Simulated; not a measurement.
# KClO4, a composed functional: a self-consistent calculation at fixed positions

Program: an electronic-structure code (development build), plane waves with its own PAW datasets. The cell is strained, with displaced atoms. It was generated, and needn't be a real material.

## Input

Lengths are in Å, energies in eV and positions fractional. Keys for the starting density, mixing and convergence are left out.

```yaml
crystal:
  lattice:
    - [0.061769, 3.838779, 3.877758]
    - [3.74978, -0.002715, 3.942242]
    - [3.632896, 3.786379, 0.114169]
  atoms:
    - { symbol: K, position: [0.518183, 0.493216, 0.470479] }
    - { symbol: Cl, position: [0.982801, 0.026799, 0.019874] }
    - { symbol: O, position: [0.128683, 0.133023, 0.125047] }
    - { symbol: O, position: [0.616332, 0.12114, 0.119774] }
    - { symbol: O, position: [0.112229, 0.118268, 0.623225] }
    - { symbol: O, position: [0.112084, 0.63376, 0.114695] }
kpoints:
  mp_grid: { grid: [4, 4, 4], shift: [0.0, 0.5, 0.5] }
magnetization:
  spin_polarized: false
scf:
  occupations: { method: fermi_dirac }
  lower_state_search: "off"
hamiltonian:
  pseudopotentials: { kind: paw }
  xc: { exchange: r2scan, correlation: pbe }
basis:
  ecutwfc: 500
```

## Result

- Free energy: -4890.3551 eV per cell, -815.0592 eV per atom (its zero depends on the PAW datasets)
- Energy extrapolated to zero smearing: -4890.3551 eV per cell
- Valence electrons: 40
- k-points at the start of the run: 32
- Spin: not polarised

Electrons near each atom are the smooth valence density's integral over a sphere (radii in Å: K 1.40, Cl 1.28, O 0.95). The spheres may overlap, only waves up to 11 Å⁻¹ are summed, and the values aren't ionic charges.

| Atom | Electrons |
|---|---|
| K 1 | 7.79 |
| Cl 2 | 7.76 |
| O 3 | 5.66 |
| O 4 | 5.64 |
| O 5 | 5.57 |
| O 6 | 5.52 |

Long-wave Fourier components of the smooth valence density, as its integral over the cell times exp(-iG·r), in electrons:

| h k l | d, Å | Re | Im |
|---|---|---|---|
| 0 1 0 | 4.429 | 5.58 | -8.15 |
| 1 1 1 | 4.422 | 3.96 | 7.43 |
| 1 0 0 | 4.326 | 5.74 | -5.86 |
| 0 0 1 | 4.246 | 5.64 | -8.69 |
| 1 1 0 | 3.849 | 9.91 | -0.58 |
| 1 0 1 | 3.813 | 9.84 | 0.44 |
| 0 1 1 | 3.657 | 9.23 | 0.41 |
| 2 1 1 | 2.728 | 6.83 | 1.03 |
| 1 2 1 | 2.717 | 6.66 | 1.40 |
| 0 1 -1 | 2.691 | 6.88 | -0.63 |
| 1 -1 0 | 2.660 | 6.67 | -0.43 |
| 1 1 2 | 2.620 | 6.23 | 1.39 |
| 1 0 -1 | 2.590 | 6.27 | -1.11 |
| 2 2 1 | 2.345 | -6.90 | 4.85 |

This state isn't known to be the ground state.
